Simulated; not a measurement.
# Er8Pt4, r2SCAN: a self-consistent calculation at fixed positions

Program: an electronic-structure code (development build), plane waves with its own PAW datasets. The cell is strained, with displaced atoms. It was generated, and needn't be a real material.

## Input

Lengths are in Å, energies in eV and positions fractional. Keys for the starting density, mixing and convergence are left out.

```yaml
crystal:
  lattice:
    - [7.158819, -0.028938, 0.05412]
    - [-0.019348, 4.781019, -0.034787]
    - [0.066664, -0.064089, 8.824129]
  atoms:
    - { symbol: Er, position: [0.988684, 0.251818, 0.668147] }
    - { symbol: Er, position: [0.510441, 0.76162, 0.168497] }
    - { symbol: Er, position: [0.480858, 0.247591, 0.826602] }
    - { symbol: Er, position: [0.017865, 0.759482, 0.33562] }
    - { symbol: Pt, position: [0.255444, 0.245657, 0.095866] }
    - { symbol: Pt, position: [0.247438, 0.743242, 0.59053] }
    - { symbol: Pt, position: [0.742968, 0.251617, 0.401961] }
    - { symbol: Pt, position: [0.749292, 0.76037, 0.906127] }
    - { symbol: Er, position: [0.854364, 0.241002, 0.076791] }
    - { symbol: Er, position: [0.639771, 0.752271, 0.578898] }
    - { symbol: Er, position: [0.359385, 0.246967, 0.416866] }
    - { symbol: Er, position: [0.138357, 0.759092, 0.92098] }
kpoints:
  mp_grid: { grid: [3, 4, 2], shift: [0.0, 0.5, 0.0] }
magnetization:
  spin_polarized: false
scf:
  occupations: { method: fermi_dirac }
  lower_state_search: standard
hamiltonian:
  pseudopotentials: { kind: paw }
  xc: r2scan
basis:
  ecutwfc: 500
```

## Result

- Free energy: -146932.2532 eV per cell, -12244.3544 eV per atom (its zero depends on the PAW datasets)
- Energy extrapolated to zero smearing: -146930.7560 eV per cell
- Valence electrons: 248
- k-points at the start of the run: 12
- Spin: not polarised

Electrons near each atom are the smooth valence density's integral over a sphere (radii in Å: Er 1.40, Pt 1.40). The spheres may overlap, only waves up to 11 Å⁻¹ are summed, and the values aren't ionic charges.

| Atom | Electrons |
|---|---|
| Er 1 | 19.95 |
| Er 2 | 19.97 |
| Er 3 | 19.96 |
| Er 4 | 19.97 |
| Pt 5 | 17.06 |
| Pt 6 | 17.08 |
| Pt 7 | 17.06 |
| Pt 8 | 17.07 |
| Er 9 | 20.06 |
| Er 10 | 20.07 |
| Er 11 | 20.10 |
| Er 12 | 20.07 |

Long-wave Fourier components of the smooth valence density, as its integral over the cell times exp(-iG·r), in electrons:

| h k l | d, Å | Re | Im |
|---|---|---|---|
| 0 0 1 | 8.823 | -0.74 | -0.52 |
| 1 0 0 | 7.158 | -1.46 | -1.42 |
| 1 0 1 | 5.600 | 4.67 | 2.59 |
| 1 0 -1 | 5.518 | 5.41 | -0.64 |
| 0 1 0 | 4.780 | 5.75 | -0.12 |
| 0 0 2 | 4.411 | 22.8 | 0.97 |
| 0 1 -1 | 4.229 | 7.25 | 1.40 |
| 0 1 1 | 4.178 | -0.72 | -2.41 |
| 1 -1 0 | 3.990 | -0.01 | -0.79 |
| 1 1 0 | 3.961 | 0.31 | 2.45 |
| 1 0 2 | 3.781 | 1.54 | 2.11 |
| 1 0 -2 | 3.731 | 2.09 | 0.12 |
| 1 -1 1 | 3.664 | 0.25 | 1.99 |
| 1 1 -1 | 3.619 | -0.82 | 1.36 |

This state isn't known to be the ground state.
